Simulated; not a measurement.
# K2Al4S6, a composed functional: a self-consistent calculation at fixed positions

Program: an electronic-structure code (development build), plane waves with its own PAW datasets. The cell is a slab in vacuum. It was generated, and needn't be a real material.

## Input

Lengths are in Å, energies in eV and positions fractional. Keys for the starting density, mixing and convergence are left out.

```yaml
crystal:
  lattice:
    - [5.505868, 0.0, 0.0]
    - [-0.158708, -7.498994, 0.0]
    - [0.0, 0.0, 22.78178906]
  atoms:
    - { symbol: K, position: [0.763997, 0.28173, 0.39832095] }
    - { symbol: K, position: [0.291842, 0.485974, 0.60782455] }
    - { symbol: Al, position: [0.028636, 0.773183, 0.45183074] }
    - { symbol: Al, position: [0.549202, 0.999408, 0.55205495] }
    - { symbol: Al, position: [0.029884, 0.001649, 0.55074085] }
    - { symbol: Al, position: [0.520333, 0.768322, 0.45275492] }
    - { symbol: S, position: [0.787864, 0.755628, 0.53933017] }
    - { symbol: S, position: [0.271727, 0.02907, 0.45939321] }
    - { symbol: S, position: [0.750962, 0.817808, 0.37310503] }
    - { symbol: S, position: [0.303503, 0.97149, 0.62689497] }
    - { symbol: S, position: [0.275915, 0.523774, 0.44752802] }
    - { symbol: S, position: [0.798079, 0.262654, 0.55710882] }
kpoints:
  mp_grid: { grid: [3, 3, 1], shift: [0.5, 0.0, 0.0] }
magnetization:
  spin_polarized: false
scf:
  occupations: { method: gaussian, width: 0.0918 }
  lower_state_search: "off"
hamiltonian:
  pseudopotentials: { kind: paw }
  xc: { exchange: r2scan, correlation: pbe }
efield:
  axis: 3
  dipole_correction: true
  amplitude: -0.233
basis:
  ecutwfc: 500
```

## Result

- Free energy: -10692.3049 eV per cell, -891.0254 eV per atom (its zero depends on the PAW datasets)
- Energy extrapolated to zero smearing: -10692.2958 eV per cell
- Valence electrons: 66
- k-points at the start of the run: 5
- Spin: not polarised

Electrons near each atom are the smooth valence density's integral over a sphere (radii in Å: K 1.40, Al 1.40, S 1.32). The spheres may overlap, only waves up to 11 Å⁻¹ are summed, and the values aren't ionic charges.

| Atom | Electrons |
|---|---|
| K 1 | 7.79 |
| K 2 | 7.79 |
| Al 3 | 2.29 |
| Al 4 | 2.43 |
| Al 5 | 2.35 |
| Al 6 | 2.41 |
| S 7 | 5.54 |
| S 8 | 5.45 |
| S 9 | 5.37 |
| S 10 | 5.43 |
| S 11 | 5.39 |
| S 12 | 5.34 |

Long-wave Fourier components of the smooth valence density, as its integral over the cell times exp(-iG·r), in electrons:

| h k l | d, Å | Re | Im |
|---|---|---|---|
| 0 0 1 | 22.782 | -56.0 | 0.58 |
| 0 0 2 | 11.391 | 31.5 | -0.63 |
| 0 0 3 | 7.594 | -4.63 | 0.02 |
| 0 1 0 | 7.499 | 2.97 | 1.73 |
| 0 1 1 | 7.123 | -1.70 | -1.56 |
| 0 1 -1 | 7.123 | -3.06 | -1.31 |
| 0 1 2 | 6.263 | 0.76 | 1.42 |
| 0 1 -2 | 6.263 | 2.02 | 0.83 |
| 0 0 4 | 5.695 | -13.1 | 0.85 |
| 1 0 0 | 5.505 | -1.63 | 0.41 |
| 1 0 1 | 5.351 | 10.5 | -1.88 |
| 1 0 -1 | 5.351 | -8.68 | 1.08 |
| 0 1 3 | 5.336 | -1.52 | -2.10 |
| 0 1 -3 | 5.336 | -1.41 | -1.58 |

This state isn't known to be the ground state.
